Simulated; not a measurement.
# Be4N4F2Ag4, PBE: a self-consistent calculation at fixed positions

Program: an electronic-structure code (development build), plane waves with its own PAW datasets. The cell is a stack of two films. It was generated, and needn't be a real material.

## Input

Lengths are in Å, energies in eV and positions fractional. Keys for the starting density, mixing and convergence are left out.

```yaml
crystal:
  lattice:
    - [3.291909, -0.021781, 0.014401]
    - [-0.762201, 2.645211, 0.00637]
    - [0.082599, 0.070901, 19.471451]
  atoms:
    - { symbol: Be, position: [0.301246, 0.770845, 0.048773] }
    - { symbol: Be, position: [0.730478, 0.808102, 0.151108] }
    - { symbol: Be, position: [0.200288, 0.768068, 0.249184] }
    - { symbol: Be, position: [0.844597, 0.788165, 0.375064] }
    - { symbol: "N", position: [0.823363, 0.255863, 0.046579] }
    - { symbol: "N", position: [0.3092, 0.272907, 0.152704] }
    - { symbol: "N", position: [0.809919, 0.329261, 0.25648] }
    - { symbol: "N", position: [0.259926, 0.212701, 0.366104] }
    - { symbol: F, position: [0.794498, 0.172051, 0.563433] }
    - { symbol: F, position: [0.792148, 0.113531, 0.852129] }
    - { symbol: Ag, position: [0.24991, 0.780069, 0.653527] }
    - { symbol: Ag, position: [0.103214, 0.654311, 0.928092] }
    - { symbol: Ag, position: [0.404059, 0.465788, 0.486598] }
    - { symbol: Ag, position: [0.545806, 0.464553, 0.759983] }
kpoints:
  mp_grid: { grid: [6, 7, 1], shift: [0.0, 0.5, 0.5] }
magnetization:
  spin_polarized: false
scf:
  occupations: { method: fermi_dirac }
  lower_state_search: "off"
hamiltonian:
  pseudopotentials: { kind: paw }
  xc: pbe
basis:
  ecutwfc: 420
```

## Result

- Free energy: -33877.3877 eV per cell, -2419.8134 eV per atom (its zero depends on the PAW datasets)
- Energy extrapolated to zero smearing: -33877.2967 eV per cell
- Valence electrons: 118
- k-points at the start of the run: 22
- Spin: not polarised

Electrons near each atom are the smooth valence density's integral over a sphere (radii in Å: Be 1.31, N 1.02, F 0.96, Ag 1.40). The spheres may overlap, only waves up to 11 Å⁻¹ are summed, and the values aren't ionic charges.

| Atom | Electrons |
|---|---|
| Be 1 | 2.13 |
| Be 2 | 2.22 |
| Be 3 | 2.63 |
| Be 4 | 2.44 |
| N 5 | 4.60 |
| N 6 | 4.66 |
| N 7 | 4.68 |
| N 8 | 4.66 |
| F 9 | 6.65 |
| F 10 | 6.68 |
| Ag 11 | 18.01 |
| Ag 12 | 18.00 |
| Ag 13 | 17.97 |
| Ag 14 | 18.04 |

Long-wave Fourier components of the smooth valence density, as its integral over the cell times exp(-iG·r), in electrons:

| h k l | d, Å | Re | Im |
|---|---|---|---|
| 0 0 1 | 19.471 | -7.90 | 29.5 |
| 0 0 2 | 9.735 | 3.72 | 1.29 |
| 0 0 3 | 6.490 | -4.79 | 4.27 |
| 0 0 4 | 4.868 | 7.27 | 14.5 |
| 0 0 5 | 3.894 | -15.2 | 3.58 |
| 0 0 6 | 3.245 | -1.05 | 10.5 |
| 1 0 0 | 3.157 | -8.20 | -14.3 |
| 1 0 1 | 3.122 | 21.4 | 2.89 |
| 1 0 -1 | 3.111 | 16.7 | 15.1 |
| 1 0 2 | 3.012 | 4.14 | -2.33 |
| 1 0 -2 | 2.994 | 13.5 | -13.6 |
| 1 0 3 | 2.851 | 16.5 | 14.0 |
| 1 0 -3 | 2.828 | 12.1 | -37.6 |
| 0 0 7 | 2.781 | -28.0 | -8.93 |

This state isn't known to be the ground state.
